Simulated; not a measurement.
# Na6P2S8, r2SCAN: a self-consistent calculation at fixed positions

Program: an electronic-structure code (development build), plane waves with its own PAW datasets. The cell matches entry 7229732 of the Crystallography Open Database, at 1.033 times its volume per atom.

## Input

Lengths are in Å, energies in eV and positions fractional. Keys for the starting density, mixing and convergence are left out.

```yaml
crystal:
  lattice:
    - [7.033709, 0.0, 0.0]
    - [0.0, 7.033709, 0.0]
    - [0.0, 0.0, 7.159551]
  atoms:
    - { symbol: Na, position: [0.0, 0.5, 0.4281] }
    - { symbol: Na, position: [0.5, 0.0, 0.5719] }
    - { symbol: Na, position: [0.5, 0.0, 0.0719] }
    - { symbol: Na, position: [0.0, 0.5, 0.9281] }
    - { symbol: Na, position: [0.0, 0.0, 0.0] }
    - { symbol: Na, position: [0.5, 0.5, 0.5] }
    - { symbol: P, position: [0.0, 0.0, 0.5] }
    - { symbol: P, position: [0.5, 0.5, 0.0] }
    - { symbol: S, position: [0.31409, 0.34547, 0.16605] }
    - { symbol: S, position: [0.34547, 0.68591, 0.83395] }
    - { symbol: S, position: [0.68591, 0.65453, 0.16605] }
    - { symbol: S, position: [0.65453, 0.31409, 0.83395] }
    - { symbol: S, position: [0.81409, 0.15453, 0.33395] }
    - { symbol: S, position: [0.84547, 0.81409, 0.66605] }
    - { symbol: S, position: [0.18591, 0.84547, 0.33395] }
    - { symbol: S, position: [0.15453, 0.18591, 0.66605] }
kpoints:
  mp_grid: { grid: [3, 3, 3], shift: [0.0, 0.0, 0.5] }
magnetization:
  spin_polarized: false
scf:
  occupations: { method: fermi_dirac }
  lower_state_search: "off"
hamiltonian:
  pseudopotentials: { kind: paw }
  xc: r2scan
basis:
  ecutwfc: 500
```

## Result

- Free energy: -17713.3653 eV per cell, -1107.0853 eV per atom (its zero depends on the PAW datasets)
- Energy extrapolated to zero smearing: -17713.3653 eV per cell
- Valence electrons: 112
- k-points at the start of the run: 6
- Spin: not polarised

Electrons near each atom are the smooth valence density's integral over a sphere (radii in Å: Na 1.40, P 1.39, S 1.32). The spheres may overlap, only waves up to 11 Å⁻¹ are summed, and the values aren't ionic charges.

| Atom | Electrons |
|---|---|
| Na 1 | 8.23 |
| Na 2 | 8.23 |
| Na 3 | 8.23 |
| Na 4 | 8.23 |
| Na 5 | 8.19 |
| Na 6 | 8.19 |
| P 7 | 5.42 |
| P 8 | 5.42 |
| S 9 | 5.45 |
| S 10 | 5.45 |
| S 11 | 5.45 |
| S 12 | 5.45 |
| S 13 | 5.45 |
| S 14 | 5.45 |
| S 15 | 5.45 |
| S 16 | 5.45 |

Long-wave Fourier components of the smooth valence density, as its integral over the cell times exp(-iG·r), in electrons:

| h k l | d, Å | Re | Im |
|---|---|---|---|
| 0 1 1 | 5.018 | 0.21 | 0.00 |
| 0 1 -1 | 5.018 | 0.21 | 0.00 |
| 1 0 1 | 5.018 | 0.21 | 0.00 |
| 1 0 -1 | 5.018 | 0.21 | 0.00 |
| 1 1 0 | 4.974 | -1.02 | 0.00 |
| 1 -1 0 | 4.974 | -1.02 | 0.00 |
| 0 0 2 | 3.580 | 22.6 | 0.00 |
| 0 2 0 | 3.517 | 32.5 | 0.00 |
| 2 0 0 | 3.517 | 32.5 | 0.00 |
| 0 1 2 | 3.190 | 0.00 | -19.7 |
| 0 1 -2 | 3.190 | 0.00 | 19.7 |
| 1 0 2 | 3.190 | 0.00 | 19.7 |
| 1 0 -2 | 3.190 | 0.00 | -19.7 |
| 0 2 1 | 3.157 | 0.00 | -3.36 |

This state isn't known to be the ground state.
